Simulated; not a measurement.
# Bi2O4IV, r2SCAN: a self-consistent calculation at fixed positions

Program: an electronic-structure code (development build), plane waves with its own PAW datasets. The cell is a crystal's, with a point defect. It was generated, and needn't be a real material.

## Input

Lengths are in Å, energies in eV and positions fractional. Keys for the starting density, mixing and convergence are left out.

```yaml
crystal:
  lattice:
    - [3.755959, 0.034756, -0.028912]
    - [0.034756, 3.885909, 0.006287]
    - [-0.068478, 0.01489, 8.817675]
  atoms:
    - { symbol: Bi, position: [0.500012, 0.486643, 0.734444] }
    - { symbol: Bi, position: [0.472376, 0.477917, 0.270945] }
    - { symbol: O, position: [0.507626, 0.020105, 0.847565] }
    - { symbol: O, position: [0.998299, 0.431566, 0.844781] }
    - { symbol: O, position: [0.514124, 0.981951, 0.140474] }
    - { symbol: O, position: [0.981909, 0.543118, 0.152027] }
    - { symbol: I, position: [0.013289, 0.054829, 0.506129] }
    - { symbol: V, position: [0.019718, 0.030111, 0.992765] }
kpoints:
  mp_grid: { grid: [5, 5, 2], shift: [0.5, 0.5, 0.0] }
magnetization:
  spin_polarized: false
scf:
  occupations: { method: fermi_dirac }
  lower_state_search: "off"
hamiltonian:
  pseudopotentials: { kind: paw }
  xc: r2scan
basis:
  ecutwfc: 500
```

## Result

- Free energy: -37540.2232 eV per cell, -4692.5279 eV per atom (its zero depends on the PAW datasets)
- Energy extrapolated to zero smearing: -37540.0989 eV per cell
- Valence electrons: 84
- k-points at the start of the run: 26
- Spin: not polarised

Electrons near each atom are the smooth valence density's integral over a sphere (radii in Å: Bi 1.40, O 0.95, I 1.40, V 1.40). The spheres may overlap, only waves up to 11 Å⁻¹ are summed, and the values aren't ionic charges.

| Atom | Electrons |
|---|---|
| Bi 1 | 12.96 |
| Bi 2 | 12.81 |
| O 3 | 5.74 |
| O 4 | 5.78 |
| O 5 | 5.66 |
| O 6 | 5.70 |
| I 7 | 15.23 |
| V 8 | 11.78 |

Long-wave Fourier components of the smooth valence density, as its integral over the cell times exp(-iG·r), in electrons:

| h k l | d, Å | Re | Im |
|---|---|---|---|
| 0 0 1 | 8.817 | 6.85 | 1.53 |
| 0 0 2 | 4.408 | -4.10 | 0.28 |
| 0 1 0 | 3.885 | 2.05 | -8.93 |
| 1 0 0 | 3.755 | 2.29 | -2.48 |
| 0 1 1 | 3.560 | 4.40 | 3.15 |
| 0 1 -1 | 3.551 | -2.48 | 0.89 |
| 1 0 -1 | 3.474 | 0.28 | 0.31 |
| 1 0 1 | 3.436 | -1.45 | 1.30 |
| 0 0 3 | 2.939 | -13.3 | 0.79 |
| 0 1 2 | 2.920 | 36.4 | -3.23 |
| 0 1 -2 | 2.910 | 28.4 | -2.49 |
| 1 0 -2 | 2.881 | 30.4 | -0.52 |
| 1 0 2 | 2.837 | 31.8 | -1.22 |
| 1 1 0 | 2.725 | 13.1 | -4.04 |

This state isn't known to be the ground state.
